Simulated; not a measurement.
# Sr2NiN2, a composed functional: a self-consistent calculation at fixed positions

Program: an electronic-structure code (development build), plane waves with its own PAW datasets. The cell is a known structure type with other elements put in, at an estimated volume. It was generated, and needn't be a real material.

## Input

Lengths are in Å, energies in eV and positions fractional. Keys for the starting density, mixing and convergence are left out.

```yaml
crystal:
  lattice:
    - [0.0, 3.821927, 0.0]
    - [3.821927, 0.0, 0.0]
    - [1.910964, 1.910964, -6.409021]
  atoms:
    - { symbol: Sr, position: [0.3409, 0.3409, 0.3182] }
    - { symbol: Sr, position: [0.6591, 0.6591, 0.6818] }
    - { symbol: Ni, position: [0.0, 0.0, 0.0], spin: 2.0 }
    - { symbol: "N", position: [0.1449, 0.1449, 0.7102] }
    - { symbol: "N", position: [0.8551, 0.8551, 0.2898] }
kpoints:
  mp_grid: { grid: [3, 3, 2], shift: [0, 0, 0] }
magnetization:
  spin_polarized: true
scf:
  occupations: { method: fermi_dirac, width: 0.0233 }
hamiltonian:
  pseudopotentials: { kind: paw }
  xc:
    exchange: pbe
    correlation: pbe
    exx: { coeff: 0.184, omega: 0.262 }
basis:
  ecutwfc: 420
```

## Result

The hybrid ran on the mesh above. Its free energy and density were then corrected to a 5×5×3 mesh, by adding the change that a PBE run showed between the two meshes.

- Free energy: -13700.7422 eV per cell, -2740.1484 eV per atom (its zero depends on the PAW datasets)
- Valence electrons: 48
- k-points at the start of the run: 8
- Spin: collinear
- Total spin moment of the cell: about 2.0 μB

Electrons near each atom are the smooth valence density's integral over a sphere (radii in Å: Sr 1.40, Ni 1.38, N 1.02). The spheres may overlap, only waves up to 11 Å⁻¹ are summed, and the values aren't ionic charges. The spin moments are the program's own, from other spheres that don't overlap.

| Atom | Electrons | Spin moment, μB |
|---|---|---|
| Sr 1 | 8.11 | 0.01 |
| Sr 2 | 8.11 | 0.01 |
| Ni 3 | 17.88 | 1.26 |
| N 4 | 4.77 | 0.26 |
| N 5 | 4.77 | 0.26 |

Long-wave Fourier components of the smooth valence density, as its integral over the cell times exp(-iG·r), in electrons:

| h k l | d, Å | Re | Im |
|---|---|---|---|
| 0 0 1 | 6.409 | 7.64 | 0.00 |
| 0 1 1 | 3.663 | 13.5 | 0.00 |
| 1 0 1 | 3.663 | 13.5 | 0.00 |
| 0 1 0 | 3.663 | 13.5 | 0.00 |
| 1 0 0 | 3.663 | 13.5 | 0.00 |
| 0 0 2 | 3.204 | 0.70 | 0.00 |
| 0 1 2 | 2.849 | 15.7 | 0.00 |
| 0 1 -1 | 2.849 | 15.7 | 0.00 |
| 1 0 2 | 2.849 | 15.7 | 0.00 |
| 1 0 -1 | 2.849 | 15.7 | 0.00 |
| 1 1 1 | 2.703 | 27.2 | 0.00 |
| 1 -1 0 | 2.703 | 27.2 | 0.00 |
| 1 -1 1 | 2.490 | 7.62 | 0.00 |
| 1 1 0 | 2.490 | 7.62 | 0.00 |

This state isn't known to be the ground state.
